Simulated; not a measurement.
# VF3K, r2SCAN: a self-consistent calculation at fixed positions

Program: an electronic-structure code (development build), plane waves with its own PAW datasets. The cell is a known structure type with other elements put in, at an estimated volume. It was generated, and needn't be a real material.

## Input

Lengths are in Å, energies in eV and positions fractional. Keys for the starting density, mixing and convergence are left out.

```yaml
crystal:
  lattice:
    - [4.29760289, 0.0, 0.0]
    - [0.0, 4.29760289, 0.0]
    - [0.0, 0.0, 4.29760289]
  atoms:
    - { symbol: V, position: [0.0, 0.0, 0.0], spin: 3.0 }
    - { symbol: F, position: [0.5, 0.0, 0.0] }
    - { symbol: F, position: [0.0, 0.5, 0.0] }
    - { symbol: F, position: [0.0, 0.0, 0.5] }
    - { symbol: K, position: [0.5, 0.5, 0.5] }
kpoints:
  mp_grid: { grid: [4, 4, 4], shift: [0.0, 0.0, 0.0] }
magnetization:
  spin_polarized: true
scf:
  occupations: { method: gaussian, width: 0.0559 }
hamiltonian:
  pseudopotentials: { kind: paw }
  xc: r2scan
basis:
  ecutwfc: 500
```

## Result

- Free energy: -6895.3289 eV per cell, -1379.0658 eV per atom (its zero depends on the PAW datasets)
- Energy extrapolated to zero smearing: -6895.3289 eV per cell
- Valence electrons: 43
- k-points at the start of the run: 10
- Spin: collinear
- Total spin moment of the cell: about 3.0 μB

Electrons near each atom are the smooth valence density's integral over a sphere (radii in Å: V 1.40, F 0.96, K 1.40). The spheres may overlap, only waves up to 11 Å⁻¹ are summed, and the values aren't ionic charges. The spin moments are the program's own, from other spheres that don't overlap.

| Atom | Electrons | Spin moment, μB |
|---|---|---|
| V 1 | 11.96 | 2.33 |
| F 2 | 6.73 | 0.03 |
| F 3 | 6.73 | 0.03 |
| F 4 | 6.73 | 0.03 |
| K 5 | 7.79 | 0.00 |

Long-wave Fourier components of the smooth valence density, as its integral over the cell times exp(-iG·r), in electrons:

| h k l | d, Å | Re | Im |
|---|---|---|---|
| 0 0 1 | 4.298 | 9.95 | 0.00 |
| 0 1 0 | 4.298 | 9.95 | 0.00 |
| 1 0 0 | 4.298 | 9.95 | 0.00 |
| 0 1 1 | 3.039 | 7.95 | 0.00 |
| 0 1 -1 | 3.039 | 7.95 | 0.00 |
| 1 0 1 | 3.039 | 7.95 | 0.00 |
| 1 0 -1 | 3.039 | 7.95 | 0.00 |
| 1 1 0 | 3.039 | 7.95 | 0.00 |
| 1 -1 0 | 3.039 | 7.95 | 0.00 |
| 1 1 1 | 2.481 | -11.5 | 0.00 |
| 1 1 -1 | 2.481 | -11.5 | 0.00 |
| 1 -1 1 | 2.481 | -11.5 | 0.00 |
| 1 -1 -1 | 2.481 | -11.5 | 0.00 |
| 0 0 2 | 2.149 | 22.6 | 0.00 |

This state isn't known to be the ground state.
